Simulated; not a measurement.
# Rb6Na4F3Mo, r2SCAN: a self-consistent calculation at fixed positions

Program: an electronic-structure code (development build), plane waves with its own PAW datasets. The system is an isolated atom, molecule or cluster in a periodic box.

## Input

Lengths are in Å, energies in eV and positions fractional. Keys for the starting density, mixing and convergence are left out.

```yaml
crystal:
  lattice:
    - [13.939955, 0.0, 0.0]
    - [0.0, 13.965584, 0.0]
    - [0.0, 0.0, 14.167583]
  atoms:
    - { symbol: Rb, position: [0.491509916, 0.502108568, 0.504694596] }
    - { symbol: Na, position: [0.396848946, 0.74286372, 0.477672416] }
    - { symbol: Rb, position: [0.380619378, 0.663885516, 0.729306555] }
    - { symbol: Na, position: [0.349830062, 0.330345618, 0.347107654] }
    - { symbol: Na, position: [0.746370051, 0.497050654, 0.42417701] }
    - { symbol: F, position: [0.617009055, 0.548399614, 0.32708265] }
    - { symbol: Rb, position: [0.643939536, 0.746835497, 0.40279652] }
    - { symbol: Mo, position: [0.503224349, 0.581597546, 0.249554918], spin: 2 }
    - { symbol: F, position: [0.448231855, 0.65143488, 0.360675977] }
    - { symbol: F, position: [0.441695736, 0.469301866, 0.299522952] }
    - { symbol: Rb, position: [0.339419147, 0.253164503, 0.590807463] }
    - { symbol: Na, position: [0.479422189, 0.413247866, 0.750445082] }
    - { symbol: Rb, position: [0.253629949, 0.574525937, 0.324139988] }
    - { symbol: Rb, position: [0.740812713, 0.416627784, 0.669274223] }
kpoints:
  mp_grid: { grid: [1, 1, 1], shift: [0.0, 0.0, 0.0] }
magnetization:
  spin_polarized: true
scf:
  occupations: { method: fermi_dirac }
hamiltonian:
  pseudopotentials: { kind: paw }
  xc: r2scan
basis:
  ecutwfc: 500
```

## Result

- Free energy: -33015.7455 eV per cell, -2358.2675 eV per atom (its zero depends on the PAW datasets)
- Energy extrapolated to zero smearing: -33015.6802 eV per cell
- Valence electrons: 125
- k-points at the start of the run: 1
- Spin: collinear
- Total spin moment of the cell: about 5.0 μB

Electrons near each atom are the smooth valence density's integral over a sphere (radii in Å: Rb 1.40, Na 1.40, F 0.96, Mo 1.40). The spheres may overlap, only waves up to 11 Å⁻¹ are summed, and the values aren't ionic charges. The spin moments are the program's own, from other spheres that don't overlap.

| Atom | Electrons | Spin moment, μB |
|---|---|---|
| Rb 1 | 7.46 | 0.01 |
| Na 2 | 8.29 | 0.00 |
| Rb 3 | 7.44 | 0.02 |
| Na 4 | 8.21 | 0.00 |
| Na 5 | 8.22 | -0.01 |
| F 6 | 6.76 | 0.09 |
| Rb 7 | 7.44 | 0.00 |
| Mo 8 | 12.69 | 1.77 |
| F 9 | 6.76 | 0.05 |
| F 10 | 6.78 | 0.08 |
| Rb 11 | 7.44 | 0.02 |
| Na 12 | 8.26 | 0.01 |
| Rb 13 | 7.44 | 0.01 |
| Rb 14 | 7.44 | 0.00 |

Long-wave Fourier components of the smooth valence density, as its integral over the cell times exp(-iG·r), in electrons:

| h k l | d, Å | Re | Im |
|---|---|---|---|
| 0 0 1 | 14.168 | -63.4 | -27.2 |
| 0 1 0 | 13.966 | -78.9 | 16.4 |
| 1 0 0 | 13.940 | -78.5 | -11.3 |
| 0 1 1 | 9.946 | 53.5 | 14.1 |
| 0 1 -1 | 9.946 | 14.4 | -31.4 |
| 1 0 1 | 9.937 | 32.6 | 22.7 |
| 1 0 -1 | 9.937 | 37.9 | -16.5 |
| 1 1 0 | 9.866 | 46.5 | -17.4 |
| 1 -1 0 | 9.866 | 51.3 | 14.4 |
| 1 1 1 | 8.096 | -19.3 | 7.10 |
| 1 1 -1 | 8.096 | -5.86 | 21.4 |
| 1 -1 1 | 8.096 | -2.09 | -28.0 |
| 1 -1 -1 | 8.096 | -40.1 | 20.8 |
| 0 0 2 | 7.084 | -23.1 | 30.0 |

This state isn't known to be the ground state.
